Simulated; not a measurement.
# LaRh3Si, a composed functional: a self-consistent calculation at fixed positions

Program: an electronic-structure code (development build), plane waves with its own PAW datasets. The cell is a known structure type with other elements put in, at an estimated volume. It was generated, and needn't be a real material.

## Input

Lengths are in Å, energies in eV and positions fractional. Keys for the starting density, mixing and convergence are left out.

```yaml
crystal:
  lattice:
    - [4.38782, 0.0, 0.0]
    - [0.0, 4.38782, 0.0]
    - [0.0, 0.0, 4.38782]
  atoms:
    - { symbol: La, position: [0.0, 0.0, 0.0] }
    - { symbol: Rh, position: [0.0, 0.5, 0.5] }
    - { symbol: Rh, position: [0.5, 0.0, 0.5] }
    - { symbol: Rh, position: [0.5, 0.5, 0.0] }
    - { symbol: Si, position: [0.5, 0.5, 0.5] }
kpoints:
  mp_grid: { grid: [3, 3, 3], shift: [0, 0, 0] }
magnetization:
  spin_polarized: false
scf:
  occupations: { method: methfessel_paxton, width: 0.0612 }
hamiltonian:
  pseudopotentials: { kind: paw }
  xc: { exchange: pbesol, correlation: pbesol, exx: { coeff: 0.356 } }
basis:
  ecutwfc: 420
```

## Result

The hybrid ran on the mesh above. Its free energy and density were then corrected to a 4×4×4 mesh, by adding the change that a PBEsol run showed between the two meshes.

- Free energy: -25933.9618 eV per cell, -5186.7924 eV per atom (its zero depends on the PAW datasets)
- Valence electrons: 66
- k-points at the start of the run: 4
- Spin: not polarised

Electrons near each atom are the smooth valence density's integral over a sphere (radii in Å: La 1.40, Rh 1.40, Si 1.40). The spheres may overlap, only waves up to 11 Å⁻¹ are summed, and the values aren't ionic charges.

| Atom | Electrons |
|---|---|
| La 1 | 8.16 |
| Rh 2 | 16.62 |
| Rh 3 | 16.62 |
| Rh 4 | 16.62 |
| Si 5 | 5.18 |

Long-wave Fourier components of the smooth valence density, as its integral over the cell times exp(-iG·r), in electrons:

| h k l | d, Å | Re | Im |
|---|---|---|---|
| 0 0 1 | 4.388 | -9.29 | 0.00 |
| 0 1 0 | 4.388 | -9.29 | 0.00 |
| 1 0 0 | 4.388 | -9.29 | 0.00 |
| 0 1 1 | 3.103 | -5.78 | 0.00 |
| 0 1 -1 | 3.103 | -5.78 | 0.00 |
| 1 0 1 | 3.103 | -5.78 | 0.00 |
| 1 0 -1 | 3.103 | -5.78 | 0.00 |
| 1 1 0 | 3.103 | -5.78 | 0.00 |
| 1 -1 0 | 3.103 | -5.78 | 0.00 |
| 1 1 1 | 2.533 | 29.6 | 0.00 |
| 1 1 -1 | 2.533 | 29.6 | 0.00 |
| 1 -1 1 | 2.533 | 29.6 | 0.00 |
| 1 -1 -1 | 2.533 | 29.6 | 0.00 |
| 0 0 2 | 2.194 | 25.0 | 0.00 |

This state isn't known to be the ground state.
